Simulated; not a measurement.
# Pt2V6, a composed functional: a self-consistent calculation at fixed positions

Program: an electronic-structure code (development build), plane waves with its own PAW datasets. The cell is disordered. It was generated, and needn't be a real material.

## Input

Lengths are in Å, energies in eV and positions fractional. Keys for the starting density, mixing and convergence are left out.

```yaml
crystal:
  lattice:
    - [5.125299, 0.245026, -0.817269]
    - [0.224116, 5.142486, -0.136945]
    - [-0.644858, -0.331086, 4.632058]
  atoms:
    - { symbol: Pt, position: [0.683868, 0.953664, 0.714563] }
    - { symbol: Pt, position: [0.588461, 0.91168, 0.190777] }
    - { symbol: V, position: [0.0978, 0.959364, 0.515138] }
    - { symbol: V, position: [0.262474, 0.295663, 0.947982] }
    - { symbol: V, position: [0.673314, 0.356544, 0.396139] }
    - { symbol: V, position: [0.149919, 0.462492, 0.429736] }
    - { symbol: V, position: [0.127212, 0.779094, 0.005076] }
    - { symbol: V, position: [0.721964, 0.515824, 0.928444] }
kpoints:
  mp_grid: { grid: [4, 4, 4], shift: [0.0, 0.5, 0.0] }
magnetization:
  spin_polarized: false
scf:
  occupations: { method: fermi_dirac }
  lower_state_search: "off"
hamiltonian:
  pseudopotentials: { kind: paw }
  xc: { exchange: r2scan, correlation: pbe }
basis:
  ecutwfc: 500
```

## Result

- Free energy: -42566.2741 eV per cell, -5320.7843 eV per atom (its zero depends on the PAW datasets)
- Energy extrapolated to zero smearing: -42566.1086 eV per cell
- Valence electrons: 114
- k-points at the start of the run: 32
- Spin: not polarised

Electrons near each atom are the smooth valence density's integral over a sphere (radii in Å: Pt 1.40, V 1.40). The spheres may overlap, only waves up to 11 Å⁻¹ are summed, and the values aren't ionic charges.

| Atom | Electrons |
|---|---|
| Pt 1 | 17.49 |
| Pt 2 | 17.62 |
| V 3 | 12.38 |
| V 4 | 12.41 |
| V 5 | 12.48 |
| V 6 | 12.31 |
| V 7 | 12.59 |
| V 8 | 12.48 |

Long-wave Fourier components of the smooth valence density, as its integral over the cell times exp(-iG·r), in electrons:

| h k l | d, Å | Re | Im |
|---|---|---|---|
| 0 1 0 | 5.110 | 8.12 | 5.14 |
| 1 0 0 | 4.954 | -3.48 | 8.01 |
| 0 0 1 | 4.467 | 3.67 | -1.63 |
| 1 0 -1 | 3.926 | -3.81 | -6.98 |
| 1 1 0 | 3.683 | -10.2 | 10.0 |
| 0 1 -1 | 3.503 | -3.89 | 3.36 |
| 1 -1 0 | 3.443 | -2.13 | 1.77 |
| 1 1 -1 | 3.316 | -7.61 | -2.03 |
| 0 1 1 | 3.239 | -4.24 | 12.9 |
| 1 -1 -1 | 2.944 | 3.14 | -16.6 |
| 1 0 1 | 2.925 | -9.82 | 2.60 |
| 0 2 0 | 2.555 | 17.1 | 32.3 |
| 1 -1 1 | 2.552 | 3.75 | 4.37 |
| 1 1 1 | 2.526 | -12.1 | -2.86 |

This state isn't known to be the ground state.
